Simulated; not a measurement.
# ZrInAu2, PBE: a self-consistent calculation at fixed positions

Program: an electronic-structure code (development build), plane waves with its own PAW datasets. The cell is a known structure type with other elements put in, at an estimated volume, with no exact symmetry. It was generated, and needn't be a real material.

## Input

Lengths are in Å, energies in eV and positions fractional. Keys for the starting density, mixing and convergence are left out.

```yaml
crystal:
  lattice:
    - [0.03429299, 3.34084749, 3.20282071]
    - [3.3128526, -0.03543207, 3.27254678]
    - [3.36005116, 3.45777212, -0.08263164]
  atoms:
    - { symbol: Zr, position: [0.538602, 0.558502, 0.47319] }
    - { symbol: In, position: [0.021845, 0.004588, 0.99968] }
    - { symbol: Au, position: [0.270388, 0.283406, 0.215286] }
    - { symbol: Au, position: [0.741626, 0.727382, 0.788319] }
kpoints:
  mp_grid: { grid: [5, 5, 5], shift: [0.5, 0.0, 0.0] }
magnetization:
  spin_polarized: false
scf:
  occupations: { method: cold, width: 0.09 }
  lower_state_search: "off"
hamiltonian:
  pseudopotentials: { kind: paw }
  xc: pbe
basis:
  ecutwfc: 420
```

## Result

- Free energy: -36081.6317 eV per cell, -9020.4079 eV per atom (its zero depends on the PAW datasets)
- Energy extrapolated to zero smearing: -36081.6319 eV per cell
- Valence electrons: 63
- k-points at the start of the run: 63
- Spin: not polarised

Electrons near each atom are the smooth valence density's integral over a sphere (radii in Å: Zr 1.40, In 1.40, Au 1.40). The spheres may overlap, only waves up to 11 Å⁻¹ are summed, and the values aren't ionic charges.

| Atom | Electrons |
|---|---|
| Zr 1 | 10.09 |
| In 2 | 11.64 |
| Au 3 | 18.04 |
| Au 4 | 18.06 |

Long-wave Fourier components of the smooth valence density, as its integral over the cell times exp(-iG·r), in electrons:

| h k l | d, Å | Re | Im |
|---|---|---|---|
| 0 0 1 | 3.946 | 8.10 | -1.37 |
| 0 1 0 | 3.874 | -2.84 | 2.65 |
| 1 1 1 | 3.819 | 3.21 | 1.67 |
| 1 0 0 | 3.769 | -0.76 | 0.66 |
| 1 0 1 | 3.414 | -10.6 | -0.38 |
| 0 1 1 | 3.319 | -10.7 | -0.39 |
| 1 1 0 | 3.276 | -11.0 | -3.38 |
| 0 1 -1 | 2.419 | 26.9 | -2.79 |
| 1 1 2 | 2.409 | 28.2 | -3.84 |
| 1 -1 0 | 2.351 | 27.8 | -0.17 |
| 1 0 -1 | 2.335 | 26.3 | -2.87 |
| 1 2 1 | 2.328 | 25.7 | -6.08 |
| 2 1 1 | 2.312 | 25.9 | -6.33 |
| 1 0 2 | 2.087 | -3.82 | -0.68 |

This state isn't known to be the ground state.
